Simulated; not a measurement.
# Rb2PbCl6, revPBE: a self-consistent calculation at fixed positions

Program: an electronic-structure code (development build), plane waves with its own PAW datasets. The cell matches entry 1010399 of the Crystallography Open Database, at 1.034 times its volume per atom.

## Input

Lengths are in Å, energies in eV and positions fractional. Keys for the starting density, mixing and convergence are left out.

```yaml
crystal:
  lattice:
    - [0.0, 5.156084, 5.156084]
    - [5.156084, 0.0, 5.156084]
    - [5.156084, 5.156084, 0.0]
  atoms:
    - { symbol: Rb, position: [0.25, 0.25, 0.25] }
    - { symbol: Rb, position: [0.75, 0.75, 0.75] }
    - { symbol: Pb, position: [0.0, 0.0, 0.0] }
    - { symbol: Cl, position: [0.76, 0.24, 0.24] }
    - { symbol: Cl, position: [0.24, 0.76, 0.24] }
    - { symbol: Cl, position: [0.24, 0.76, 0.76] }
    - { symbol: Cl, position: [0.76, 0.24, 0.76] }
    - { symbol: Cl, position: [0.24, 0.24, 0.76] }
    - { symbol: Cl, position: [0.76, 0.76, 0.24] }
kpoints:
  mp_grid: { grid: [3, 3, 3], shift: [0.0, 0.0, 0.0] }
magnetization:
  spin_polarized: false
scf:
  occupations: { method: fermi_dirac }
  lower_state_search: "off"
hamiltonian:
  pseudopotentials: { kind: paw }
  xc: revpbe
basis:
  ecutwfc: 420
```

## Result

- Free energy: -24966.2591 eV per cell, -2774.0288 eV per atom (its zero depends on the PAW datasets)
- Energy extrapolated to zero smearing: -24966.2591 eV per cell
- Valence electrons: 74
- k-points at the start of the run: 4
- Spin: not polarised

Electrons near each atom are the smooth valence density's integral over a sphere (radii in Å: Rb 1.40, Pb 1.40, Cl 1.28). The spheres may overlap, only waves up to 11 Å⁻¹ are summed, and the values aren't ionic charges.

| Atom | Electrons |
|---|---|
| Rb 1 | 7.44 |
| Rb 2 | 7.44 |
| Pb 3 | 12.11 |
| Cl 4 | 6.24 |
| Cl 5 | 6.24 |
| Cl 6 | 6.24 |
| Cl 7 | 6.24 |
| Cl 8 | 6.24 |
| Cl 9 | 6.24 |

Long-wave Fourier components of the smooth valence density, as its integral over the cell times exp(-iG·r), in electrons:

| h k l | d, Å | Re | Im |
|---|---|---|---|
| 0 0 1 | 5.954 | 13.7 | 0.00 |
| 0 1 0 | 5.954 | 13.7 | 0.00 |
| 1 0 0 | 5.954 | 13.7 | 0.00 |
| 1 1 1 | 5.954 | 13.7 | 0.00 |
| 0 1 1 | 5.156 | 8.94 | 0.00 |
| 1 0 1 | 5.156 | 8.94 | 0.00 |
| 1 1 0 | 5.156 | 8.94 | 0.00 |
| 0 1 -1 | 3.646 | 10.2 | 0.00 |
| 1 0 -1 | 3.646 | 10.2 | 0.00 |
| 1 1 2 | 3.646 | 10.2 | 0.00 |
| 1 2 1 | 3.646 | 10.2 | 0.00 |
| 1 -1 0 | 3.646 | 10.2 | 0.00 |
| 2 1 1 | 3.646 | 10.2 | 0.00 |
| 0 1 2 | 3.109 | 7.19 | 0.00 |

This state isn't known to be the ground state.
